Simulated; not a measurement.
# Nd2Ge6Be2, PBE: a self-consistent calculation at fixed positions

Program: an electronic-structure code (development build), plane waves with its own PAW datasets. The cell is a known structure type with other elements put in, then strained and with its atoms displaced. It was generated, and needn't be a real material.

## Input

Lengths are in Å, energies in eV and positions fractional. Keys for the starting density, mixing and convergence are left out.

```yaml
crystal:
  lattice:
    - [6.229707, -0.011027, -0.049365]
    - [-3.124403, 5.344886, 0.04241]
    - [-0.04586, 0.019016, 5.849175]
  atoms:
    - { symbol: Nd, position: [0.316417, 0.684, 0.758352] }
    - { symbol: Nd, position: [0.652038, 0.334881, 0.242367] }
    - { symbol: Ge, position: [0.19159, 0.412187, 0.245768] }
    - { symbol: Ge, position: [0.800935, 0.206823, 0.737907] }
    - { symbol: Ge, position: [0.599559, 0.810975, 0.253714] }
    - { symbol: Ge, position: [0.840422, 0.611374, 0.754434] }
    - { symbol: Ge, position: [0.163481, 0.777329, 0.276626] }
    - { symbol: Ge, position: [0.401085, 0.208695, 0.74177] }
    - { symbol: Be, position: [0.997301, 0.010777, 0.988227] }
    - { symbol: Be, position: [0.989729, 0.019748, 0.52154] }
kpoints:
  mp_grid: { grid: [4, 4, 3], shift: [0.0, 0.0, 0.5] }
magnetization:
  spin_polarized: false
scf:
  occupations: { method: fermi_dirac }
  lower_state_search: "off"
hamiltonian:
  pseudopotentials: { kind: paw }
  xc: pbe
basis:
  ecutwfc: 420
```

## Result

- Free energy: -40615.4190 eV per cell, -4061.5419 eV per atom (its zero depends on the PAW datasets)
- Energy extrapolated to zero smearing: -40614.8927 eV per cell
- Valence electrons: 116
- k-points at the start of the run: 26
- Spin: not polarised

Electrons near each atom are the smooth valence density's integral over a sphere (radii in Å: Nd 1.40, Ge 1.40, Be 1.31). The spheres may overlap, only waves up to 11 Å⁻¹ are summed, and the values aren't ionic charges.

| Atom | Electrons |
|---|---|
| Nd 1 | 11.60 |
| Nd 2 | 11.58 |
| Ge 3 | 13.07 |
| Ge 4 | 13.11 |
| Ge 5 | 12.98 |
| Ge 6 | 13.06 |
| Ge 7 | 13.03 |
| Ge 8 | 13.02 |
| Be 9 | 1.51 |
| Be 10 | 1.59 |

Long-wave Fourier components of the smooth valence density, as its integral over the cell times exp(-iG·r), in electrons:

| h k l | d, Å | Re | Im |
|---|---|---|---|
| 0 0 1 | 5.848 | -2.15 | 0.42 |
| 1 -1 0 | 5.389 | -17.2 | -2.36 |
| 1 0 0 | 5.372 | -6.54 | -0.87 |
| 0 1 0 | 5.339 | -13.7 | 1.58 |
| 1 -1 -1 | 3.997 | -13.8 | 3.25 |
| 1 0 -1 | 3.977 | 10.8 | -0.70 |
| 0 1 1 | 3.956 | 12.3 | 1.35 |
| 1 0 1 | 3.936 | -12.2 | 2.34 |
| 0 1 -1 | 3.930 | -15.7 | -2.41 |
| 1 -1 1 | 3.930 | 16.7 | -1.50 |
| 2 -1 0 | 3.115 | -0.19 | -2.61 |
| 1 -2 0 | 3.095 | 4.61 | 4.75 |
| 1 1 0 | 3.086 | 0.28 | 7.65 |
| 0 0 2 | 2.924 | -68.0 | 1.16 |

This state isn't known to be the ground state.
